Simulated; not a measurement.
# EuRbO2, PBE with spin-orbit coupling: a self-consistent calculation at fixed positions

Program: an electronic-structure code (development build), plane waves with its own PAW datasets. The cell matches entry 1534331 of the Crystallography Open Database, at 1.034 times its volume per atom.

## Input

Lengths are in Å, energies in eV and positions fractional. Keys for the starting density, mixing and convergence are left out.

```yaml
crystal:
  lattice:
    - [3.611556, 0.0, 0.0]
    - [-1.805778, 3.127706, 0.0]
    - [-1.805778, 1.042569, 6.58209]
  atoms:
    - { symbol: Eu, position: [0.5, 0.5, 0.5], spin: 7, spin_axis: [-0.26154, 0.151, 0.95331] }
    - { symbol: Rb, position: [0.0, 0.0, 0.0] }
    - { symbol: O, position: [0.22, 0.78, 0.66] }
    - { symbol: O, position: [0.78, 0.22, 0.34] }
kpoints:
  mp_grid: { grid: [6, 6, 3], shift: [0.5, 0.5, 0.0] }
magnetization:
  noncollinear: true
  spin_orbit: true
scf:
  occupations: { method: cold, width: 0.1529 }
hamiltonian:
  pseudopotentials: { kind: paw_fr }
  xc: pbe
basis:
  ecutwfc: 420
```

## Result

- Free energy: -13182.6032 eV per cell, -3295.6508 eV per atom (its zero depends on the PAW datasets)
- Energy extrapolated to zero smearing: -13182.6014 eV per cell
- Valence electrons: 38
- k-points at the start of the run: 54
- Spin: spinor wavefunctions
- Total spin moment of the cell: about (0.1, 0.0, 6.0) μB

Electrons near each atom are the smooth valence density's integral over a sphere (radii in Å: Eu 1.40, Rb 1.40, O 0.95). The spheres may overlap, only waves up to 11 Å⁻¹ are summed, and the values aren't ionic charges. The spin moments are the program's own, under a smooth weight round each atom that overlaps its neighbours', so an atom can show some of a neighbour's spin and they needn't add up to the total.

| Atom | Electrons | Spin moment (x, y, z), μB |
|---|---|---|
| Eu 1 | 14.87 | 0.06, -0.03, 5.80 |
| Rb 2 | 7.48 | 0.00, 0.00, 0.00 |
| O 3 | 5.64 | 0.00, 0.00, 0.03 |
| O 4 | 5.64 | 0.00, 0.00, 0.03 |

Long-wave Fourier components of the smooth valence density, as its integral over the cell times exp(-iG·r), in electrons:

| h k l | d, Å | Re | Im |
|---|---|---|---|
| 0 0 1 | 6.582 | -13.6 | 0.00 |
| 0 0 2 | 3.291 | 10.8 | 0.00 |
| 0 1 0 | 3.089 | -3.76 | 0.00 |
| 1 0 0 | 3.089 | -3.76 | 0.00 |
| 1 -1 -1 | 3.089 | -3.76 | 0.00 |
| 0 1 1 | 2.982 | 5.22 | 0.00 |
| 1 0 -1 | 2.982 | 5.22 | 0.00 |
| 1 -1 0 | 2.982 | 5.22 | 0.00 |
| 0 1 -1 | 2.642 | 18.1 | 0.00 |
| 1 0 1 | 2.642 | 18.1 | 0.00 |
| 1 -1 -2 | 2.642 | 18.1 | 0.00 |
| 0 1 2 | 2.452 | 1.38 | 0.00 |
| 1 0 -2 | 2.452 | 1.38 | 0.00 |
| 1 -1 1 | 2.452 | 1.38 | 0.00 |

This state isn't known to be the ground state.
